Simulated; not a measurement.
# S4Li2Nb2, a composed functional: a self-consistent calculation at fixed positions

Program: an electronic-structure code (development build), plane waves with its own PAW datasets. The cell matches entry 1538423 of the Crystallography Open Database, at 1.030 times its volume per atom.

## Input

Lengths are in Å, energies in eV and positions fractional. Keys for the starting density, mixing and convergence are left out.

```yaml
crystal:
  lattice:
    - [1.681827, 2.91301, 0.0]
    - [-1.681827, 2.91301, 0.0]
    - [0.0, 0.0, 13.026463]
  atoms:
    - { symbol: S, position: [0.3333, 0.3334, 0.128] }
    - { symbol: S, position: [0.6666, 0.6667, 0.628] }
    - { symbol: S, position: [0.3333, 0.3334, 0.372] }
    - { symbol: S, position: [0.6667, 0.6667, 0.872] }
    - { symbol: Li, position: [0.0, 0.0, 0.0] }
    - { symbol: Li, position: [0.0, 0.0, 0.5] }
    - { symbol: Nb, position: [0.0, 0.0, 0.25] }
    - { symbol: Nb, position: [0.0, 0.0, 0.75] }
kpoints:
  mp_grid: { grid: [4, 4, 1], shift: [0, 0, 0] }
magnetization:
  spin_polarized: false
scf:
  occupations: { method: fermi_dirac, width: 0.0452 }
hamiltonian:
  pseudopotentials: { kind: paw }
  xc:
    exchange: pbe
    correlation: pbe
    exx: [{ coeff: 0.195, omega: 0.616 }, { coeff: 0.123 }]
basis:
  ecutwfc: 420
```

## Result

The hybrid ran on the mesh above. Its free energy and density were then corrected to a 6×6×2 mesh, by adding the change that a PBE run showed between the two meshes.

- Free energy: -13138.3060 eV per cell, -1642.2883 eV per atom (its zero depends on the PAW datasets)
- Valence electrons: 56
- k-points at the start of the run: 7
- Spin: not polarised

Electrons near each atom are the smooth valence density's integral over a sphere (radii in Å: S 1.32, Li 1.40, Nb 1.40). The spheres may overlap, only waves up to 11 Å⁻¹ are summed, and the values aren't ionic charges.

| Atom | Electrons |
|---|---|
| S 1 | 5.54 |
| S 2 | 5.54 |
| S 3 | 5.54 |
| S 4 | 5.54 |
| Li 5 | 2.83 |
| Li 6 | 2.83 |
| Nb 7 | 11.39 |
| Nb 8 | 11.39 |

Long-wave Fourier components of the smooth valence density, as its integral over the cell times exp(-iG·r), in electrons:

| h k l | d, Å | Re | Im |
|---|---|---|---|
| 0 0 2 | 6.513 | -17.8 | 0.00 |
| 0 0 4 | 3.257 | 6.48 | 0.00 |
| 1 0 0 | 2.913 | 11.6 | 0.00 |
| 1 1 0 | 2.913 | 11.6 | 0.00 |
| 0 1 0 | 2.913 | 11.6 | 0.00 |
| 1 0 1 | 2.843 | -5.92 | 0.00 |
| 1 0 -1 | 2.843 | 5.93 | 0.00 |
| 1 1 1 | 2.843 | 5.92 | 0.00 |
| 1 1 -1 | 2.843 | -5.93 | 0.00 |
| 0 1 1 | 2.843 | -5.92 | 0.00 |
| 0 1 -1 | 2.843 | 5.92 | 0.00 |
| 1 0 2 | 2.659 | -7.97 | 0.00 |
| 1 0 -2 | 2.659 | -7.96 | 0.00 |
| 1 1 2 | 2.659 | -7.97 | 0.00 |

This state isn't known to be the ground state.
